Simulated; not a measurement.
# Fe4Cr3MoSb4, r2SCAN: a self-consistent calculation at fixed positions

Program: an electronic-structure code (development build), plane waves with its own PAW datasets. The cell is a crystal's, with a point defect. It was generated, and needn't be a real material.

## Input

Lengths are in Å, energies in eV and positions fractional. Keys for the starting density, mixing and convergence are left out.

```yaml
crystal:
  lattice:
    - [6.27553, -0.002297, 0.078032]
    - [-0.001406, 3.915738, -0.032905]
    - [0.089068, -0.061385, 7.284975]
  atoms:
    - { symbol: Fe, position: [0.142195, 0.286194, 0.559723] }
    - { symbol: Fe, position: [0.347581, 0.75148, 0.043733] }
    - { symbol: Fe, position: [0.619808, 0.282603, 0.935143] }
    - { symbol: Fe, position: [0.892454, 0.774807, 0.430765] }
    - { symbol: Cr, position: [0.99263, 0.235861, 0.16314] }
    - { symbol: Mo, position: [0.484192, 0.787634, 0.653738] }
    - { symbol: Cr, position: [0.509828, 0.214468, 0.320632] }
    - { symbol: Cr, position: [0.934587, 0.779659, 0.809737] }
    - { symbol: Sb, position: [0.735247, 0.264246, 0.647808] }
    - { symbol: Sb, position: [0.721686, 0.722849, 0.185228] }
    - { symbol: Sb, position: [0.280704, 0.203747, 0.89006] }
    - { symbol: Sb, position: [0.255185, 0.715585, 0.364719] }
kpoints:
  mp_grid: { grid: [3, 5, 3], shift: [0.5, 0.0, 0.5] }
magnetization:
  spin_polarized: false
scf:
  occupations: { method: fermi_dirac, width: 0.0591 }
  lower_state_search: "off"
hamiltonian:
  pseudopotentials: { kind: paw }
  xc: r2scan
basis:
  ecutwfc: 500
```

## Result

- Free energy: -59041.8879 eV per cell, -4920.1573 eV per atom (its zero depends on the PAW datasets)
- Energy extrapolated to zero smearing: -59041.7793 eV per cell
- Valence electrons: 180
- k-points at the start of the run: 23
- Spin: not polarised

Electrons near each atom are the smooth valence density's integral over a sphere (radii in Å: Fe 1.40, Cr 1.40, Mo 1.40, Sb 1.40). The spheres may overlap, only waves up to 11 Å⁻¹ are summed, and the values aren't ionic charges.

| Atom | Electrons |
|---|---|
| Fe 1 | 15.97 |
| Fe 2 | 16.41 |
| Fe 3 | 16.45 |
| Fe 4 | 16.43 |
| Cr 5 | 13.28 |
| Mo 6 | 12.89 |
| Cr 7 | 13.60 |
| Cr 8 | 13.18 |
| Sb 9 | 13.86 |
| Sb 10 | 13.81 |
| Sb 11 | 13.91 |
| Sb 12 | 13.80 |

Long-wave Fourier components of the smooth valence density, as its integral over the cell times exp(-iG·r), in electrons:

| h k l | d, Å | Re | Im |
|---|---|---|---|
| 0 0 1 | 7.282 | -1.80 | -2.48 |
| 1 0 0 | 6.274 | -5.38 | 0.95 |
| 1 0 1 | 4.812 | -17.3 | -3.02 |
| 1 0 -1 | 4.696 | -13.6 | 0.38 |
| 0 1 0 | 3.915 | 2.28 | -0.77 |
| 0 0 2 | 3.641 | 5.29 | 4.07 |
| 0 1 -1 | 3.473 | -12.8 | -7.27 |
| 0 1 1 | 3.425 | 14.9 | -3.24 |
| 1 -1 0 | 3.322 | -0.13 | -5.73 |
| 1 1 0 | 3.321 | -0.38 | 4.04 |
| 1 0 2 | 3.184 | 5.94 | -20.7 |
| 2 0 0 | 3.137 | -4.79 | 6.92 |
| 1 0 -2 | 3.116 | -8.21 | -13.9 |
| 1 -1 1 | 3.054 | 2.15 | -5.72 |

This state isn't known to be the ground state.
